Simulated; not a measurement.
# Ga4Os4, RPBE: a self-consistent calculation at fixed positions

Program: an electronic-structure code (development build), plane waves with its own PAW datasets. The cell is a known structure type with other elements put in, then strained and with its atoms displaced. It was generated, and needn't be a real material.

## Input

Lengths are in Å, energies in eV and positions fractional. Keys for the starting density, mixing and convergence are left out.

```yaml
crystal:
  lattice:
    - [4.704496, 0.068637, -0.050047]
    - [0.068637, 4.86374, -0.024541]
    - [-0.050047, -0.024541, 4.812419]
  atoms:
    - { symbol: Ga, position: [0.855079, 0.829863, 0.833151] }
    - { symbol: Ga, position: [0.671394, 0.12762, 0.330821] }
    - { symbol: Ga, position: [0.343455, 0.644136, 0.151668] }
    - { symbol: Ga, position: [0.137448, 0.353187, 0.694607] }
    - { symbol: Os, position: [0.149041, 0.141682, 0.142971] }
    - { symbol: Os, position: [0.35801, 0.857911, 0.63925] }
    - { symbol: Os, position: [0.630876, 0.352195, 0.867409] }
    - { symbol: Os, position: [0.84888, 0.629079, 0.350969] }
kpoints:
  mp_grid: { grid: [4, 4, 4], shift: [0.0, 0.5, 0.0] }
magnetization:
  spin_polarized: false
scf:
  occupations: { method: methfessel_paxton, width: 0.0186 }
  lower_state_search: "off"
hamiltonian:
  pseudopotentials: { kind: paw }
  xc: rpbe
basis:
  ecutwfc: 420
```

## Result

- Free energy: -60743.3219 eV per cell, -7592.9152 eV per atom (its zero depends on the PAW datasets)
- Energy extrapolated to zero smearing: -60743.3219 eV per cell
- Valence electrons: 116
- k-points at the start of the run: 32
- Spin: not polarised

Electrons near each atom are the smooth valence density's integral over a sphere (radii in Å: Ga 1.40, Os 1.40). The spheres may overlap, only waves up to 11 Å⁻¹ are summed, and the values aren't ionic charges.

| Atom | Electrons |
|---|---|
| Ga 1 | 12.73 |
| Ga 2 | 12.76 |
| Ga 3 | 12.83 |
| Ga 4 | 12.84 |
| Os 5 | 15.10 |
| Os 6 | 15.03 |
| Os 7 | 15.11 |
| Os 8 | 15.09 |

Long-wave Fourier components of the smooth valence density, as its integral over the cell times exp(-iG·r), in electrons:

| h k l | d, Å | Re | Im |
|---|---|---|---|
| 0 1 0 | 4.862 | -0.90 | 0.69 |
| 0 0 1 | 4.811 | 3.56 | 0.27 |
| 1 0 0 | 4.702 | 0.89 | 0.38 |
| 0 1 -1 | 3.437 | -2.21 | -3.96 |
| 1 1 0 | 3.429 | -1.31 | -1.96 |
| 0 1 1 | 3.404 | -2.74 | -6.74 |
| 1 0 -1 | 3.398 | -2.38 | -2.27 |
| 1 -1 0 | 3.333 | -0.59 | -0.63 |
| 1 0 1 | 3.329 | 1.59 | -2.38 |
| 1 1 -1 | 2.822 | 13.5 | 6.60 |
| 1 1 1 | 2.764 | 12.7 | -2.78 |
| 1 -1 -1 | 2.750 | 13.5 | -4.31 |
| 1 -1 1 | 2.729 | 15.7 | 2.69 |
| 0 2 0 | 2.431 | -13.9 | -1.58 |

This state isn't known to be the ground state.
